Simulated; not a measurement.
# Ta2S4, LC-ωPBE: a self-consistent calculation at fixed positions

Program: an electronic-structure code (development build), plane waves with its own PAW datasets. The cell is a known structure type with other elements put in, at an estimated volume. It was generated, and needn't be a real material.

## Input

Lengths are in Å, energies in eV and positions fractional. Keys for the starting density, mixing and convergence are left out.

```yaml
crystal:
  lattice:
    - [4.578241, 0.0, 0.0]
    - [0.0, 5.588411, 0.0]
    - [0.0, 0.0, 3.484791]
  atoms:
    - { symbol: Ta, position: [0.0, 0.0, 0.0] }
    - { symbol: Ta, position: [0.5, 0.5, 0.5] }
    - { symbol: S, position: [0.1999, 0.37804, 0.0] }
    - { symbol: S, position: [0.8001, 0.62196, 0.0] }
    - { symbol: S, position: [0.6999, 0.12196, 0.5] }
    - { symbol: S, position: [0.3001, 0.87804, 0.5] }
kpoints:
  mp_grid: { grid: [3, 2, 4], shift: [0, 0, 0] }
magnetization:
  spin_polarized: false
scf:
  occupations: { method: cold, width: 0.0325 }
hamiltonian:
  pseudopotentials: { kind: paw }
  xc: lc_wpbe
basis:
  ecutwfc: 420
```

## Result

The hybrid ran on the mesh above. Its free energy and density were then corrected to a 4×3×5 mesh, by adding the change that a PBE run showed between the two meshes.

- Free energy: -23458.4487 eV per cell, -3909.7415 eV per atom (its zero depends on the PAW datasets)
- Valence electrons: 50
- k-points at the start of the run: 12
- Spin: not polarised

Electrons near each atom are the smooth valence density's integral over a sphere (radii in Å: Ta 1.40, S 1.32). The spheres may overlap, only waves up to 11 Å⁻¹ are summed, and the values aren't ionic charges.

| Atom | Electrons |
|---|---|
| Ta 1 | 11.80 |
| Ta 2 | 11.80 |
| S 3 | 5.97 |
| S 4 | 5.97 |
| S 5 | 5.97 |
| S 6 | 5.97 |

Long-wave Fourier components of the smooth valence density, as its integral over the cell times exp(-iG·r), in electrons:

| h k l | d, Å | Re | Im |
|---|---|---|---|
| 1 1 0 | 3.542 | 12.5 | 0.00 |
| 1 -1 0 | 3.542 | 12.5 | 0.00 |
| 0 1 1 | 2.957 | 5.58 | 0.00 |
| 0 1 -1 | 2.957 | 5.58 | 0.00 |
| 0 2 0 | 2.794 | 12.1 | 0.00 |
| 1 0 1 | 2.773 | 14.5 | 0.00 |
| 1 0 -1 | 2.773 | 14.5 | 0.00 |
| 1 1 1 | 2.484 | -4.80 | 0.00 |
| 1 1 -1 | 2.484 | -4.80 | 0.00 |
| 1 -1 1 | 2.484 | 4.80 | 0.00 |
| 1 -1 -1 | 2.484 | 4.80 | 0.00 |
| 1 2 0 | 2.385 | 6.12 | 0.00 |
| 1 -2 0 | 2.385 | -6.12 | 0.00 |
| 2 0 0 | 2.289 | 4.00 | 0.00 |

This state isn't known to be the ground state.
